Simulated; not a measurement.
# SbMn3N, PBE: a self-consistent calculation at fixed positions

Program: an electronic-structure code (development build), plane waves with its own PAW datasets. The cell is a known structure type with other elements put in, at an estimated volume. It was generated, and needn't be a real material.

## Input

Lengths are in Å, energies in eV and positions fractional. Keys for the starting density, mixing and convergence are left out.

```yaml
crystal:
  lattice:
    - [4.115112, 0.0, 0.0]
    - [0.0, 4.115112, 0.0]
    - [0.0, 0.0, 4.115112]
  atoms:
    - { symbol: Sb, position: [0.0, 0.0, 0.0] }
    - { symbol: Mn, position: [0.0, 0.5, 0.5] }
    - { symbol: Mn, position: [0.5, 0.0, 0.5] }
    - { symbol: Mn, position: [0.5, 0.5, 0.0] }
    - { symbol: "N", position: [0.5, 0.5, 0.5] }
kpoints:
  mp_grid: { grid: [5, 5, 5], shift: [0.5, 0.5, 0.5] }
magnetization:
  spin_polarized: false
scf:
  occupations: { method: fermi_dirac }
  lower_state_search: "off"
hamiltonian:
  pseudopotentials: { kind: paw }
  xc: pbe
basis:
  ecutwfc: 420
```

## Result

- Free energy: -18563.8737 eV per cell, -3712.7747 eV per atom (its zero depends on the PAW datasets)
- Energy extrapolated to zero smearing: -18563.7334 eV per cell
- Valence electrons: 65
- k-points at the start of the run: 10
- Spin: not polarised

Electrons near each atom are the smooth valence density's integral over a sphere (radii in Å: Sb 1.40, Mn 1.40, N 1.02). The spheres may overlap, only waves up to 11 Å⁻¹ are summed, and the values aren't ionic charges.

| Atom | Electrons |
|---|---|
| Sb 1 | 13.11 |
| Mn 2 | 14.61 |
| Mn 3 | 14.61 |
| Mn 4 | 14.61 |
| N 5 | 4.92 |

Long-wave Fourier components of the smooth valence density, as its integral over the cell times exp(-iG·r), in electrons:

| h k l | d, Å | Re | Im |
|---|---|---|---|
| 0 0 1 | 4.115 | -5.16 | 0.00 |
| 0 1 0 | 4.115 | -5.16 | 0.00 |
| 1 0 0 | 4.115 | -5.16 | 0.00 |
| 0 1 1 | 2.910 | 1.60 | 0.00 |
| 0 1 -1 | 2.910 | 1.60 | 0.00 |
| 1 0 1 | 2.910 | 1.60 | 0.00 |
| 1 0 -1 | 2.910 | 1.60 | 0.00 |
| 1 1 0 | 2.910 | 1.60 | 0.00 |
| 1 -1 0 | 2.910 | 1.60 | 0.00 |
| 1 1 1 | 2.376 | 30.8 | 0.00 |
| 1 1 -1 | 2.376 | 30.8 | 0.00 |
| 1 -1 1 | 2.376 | 30.8 | 0.00 |
| 1 -1 -1 | 2.376 | 30.8 | 0.00 |
| 0 0 2 | 2.058 | 31.3 | 0.00 |

This state isn't known to be the ground state.
